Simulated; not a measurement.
# B8Os8Nd, r2SCAN: a self-consistent calculation at fixed positions

Program: an electronic-structure code (development build), plane waves with its own PAW datasets. The system is an isolated atom, molecule or cluster in a periodic box.

## Input

Lengths are in Å, energies in eV and positions fractional. Keys for the starting density, mixing and convergence are left out.

```yaml
crystal:
  lattice:
    - [16.216719, 0.0, 0.0]
    - [0.0, 16.759724, 0.0]
    - [0.0, 0.0, 16.54284]
  atoms:
    - { symbol: B, position: [0.337219256, 0.552200013, 0.446277655] }
    - { symbol: B, position: [0.397425421, 0.638245438, 0.532969496] }
    - { symbol: Os, position: [0.456020867, 0.598813098, 0.643599972] }
    - { symbol: Os, position: [0.525221568, 0.674158547, 0.518281647] }
    - { symbol: B, position: [0.536509412, 0.535326208, 0.330113374] }
    - { symbol: Os, position: [0.40707255, 0.501117657, 0.346725533] }
    - { symbol: B, position: [0.601375342, 0.620716335, 0.417288171] }
    - { symbol: Os, position: [0.658552101, 0.581922884, 0.529212956] }
    - { symbol: B, position: [0.402655189, 0.381304838, 0.587393201] }
    - { symbol: Os, position: [0.336752003, 0.418027389, 0.474862768] }
    - { symbol: B, position: [0.46095608, 0.466892279, 0.669886626] }
    - { symbol: Os, position: [0.590517882, 0.502653971, 0.658171944] }
    - { symbol: B, position: [0.605819527, 0.365120934, 0.465985815] }
    - { symbol: Os, position: [0.471983545, 0.325841453, 0.480979797] }
    - { symbol: Os, position: [0.542631037, 0.403892829, 0.353917738] }
    - { symbol: B, position: [0.663247997, 0.45164206, 0.552113986] }
    - { symbol: Nd, position: [0.497655315, 0.498965361, 0.502040277] }
kpoints:
  mp_grid: { grid: [1, 1, 1], shift: [0.0, 0.0, 0.0] }
magnetization:
  spin_polarized: false
scf:
  occupations: { method: fermi_dirac }
  lower_state_search: standard
hamiltonian:
  pseudopotentials: { kind: paw }
  xc: r2scan
basis:
  ecutwfc: 500
```

## Result

- Free energy: -99732.9224 eV per cell, -5866.6425 eV per atom (its zero depends on the PAW datasets)
- Energy extrapolated to zero smearing: -99732.6455 eV per cell
- Valence electrons: 166
- k-points at the start of the run: 1
- Spin: not polarised

Electrons near each atom are the smooth valence density's integral over a sphere (radii in Å: B 1.15, Os 1.40, Nd 1.40). The spheres may overlap, only waves up to 11 Å⁻¹ are summed, and the values aren't ionic charges.

| Atom | Electrons |
|---|---|
| B 1 | 2.44 |
| B 2 | 2.54 |
| Os 3 | 14.68 |
| Os 4 | 14.69 |
| B 5 | 2.45 |
| Os 6 | 14.68 |
| B 7 | 2.45 |
| Os 8 | 14.70 |
| B 9 | 2.41 |
| Os 10 | 14.61 |
| B 11 | 2.47 |
| Os 12 | 14.64 |
| B 13 | 2.42 |
| Os 14 | 14.61 |
| Os 15 | 14.64 |
| B 16 | 2.42 |
| Nd 17 | 11.64 |

Long-wave Fourier components of the smooth valence density, as its integral over the cell times exp(-iG·r), in electrons:

| h k l | d, Å | Re | Im |
|---|---|---|---|
| 0 1 0 | 16.760 | -132 | 0.68 |
| 0 0 1 | 16.543 | -131 | 0.64 |
| 1 0 0 | 16.217 | -135 | -0.98 |
| 0 1 1 | 11.774 | 84.2 | -1.02 |
| 0 1 -1 | 11.774 | 118 | 0.03 |
| 1 1 0 | 11.654 | 94.6 | -0.05 |
| 1 -1 0 | 11.654 | 117 | 1.48 |
| 1 0 1 | 11.581 | 95.3 | 0.50 |
| 1 0 -1 | 11.581 | 116 | 1.67 |
| 1 1 1 | 9.527 | -41.0 | 0.05 |
| 1 1 -1 | 9.527 | -93.8 | -0.47 |
| 1 -1 1 | 9.527 | -95.7 | -0.77 |
| 1 -1 -1 | 9.527 | -87.0 | -2.16 |
| 0 2 0 | 8.380 | 59.0 | -0.89 |

This state isn't known to be the ground state.
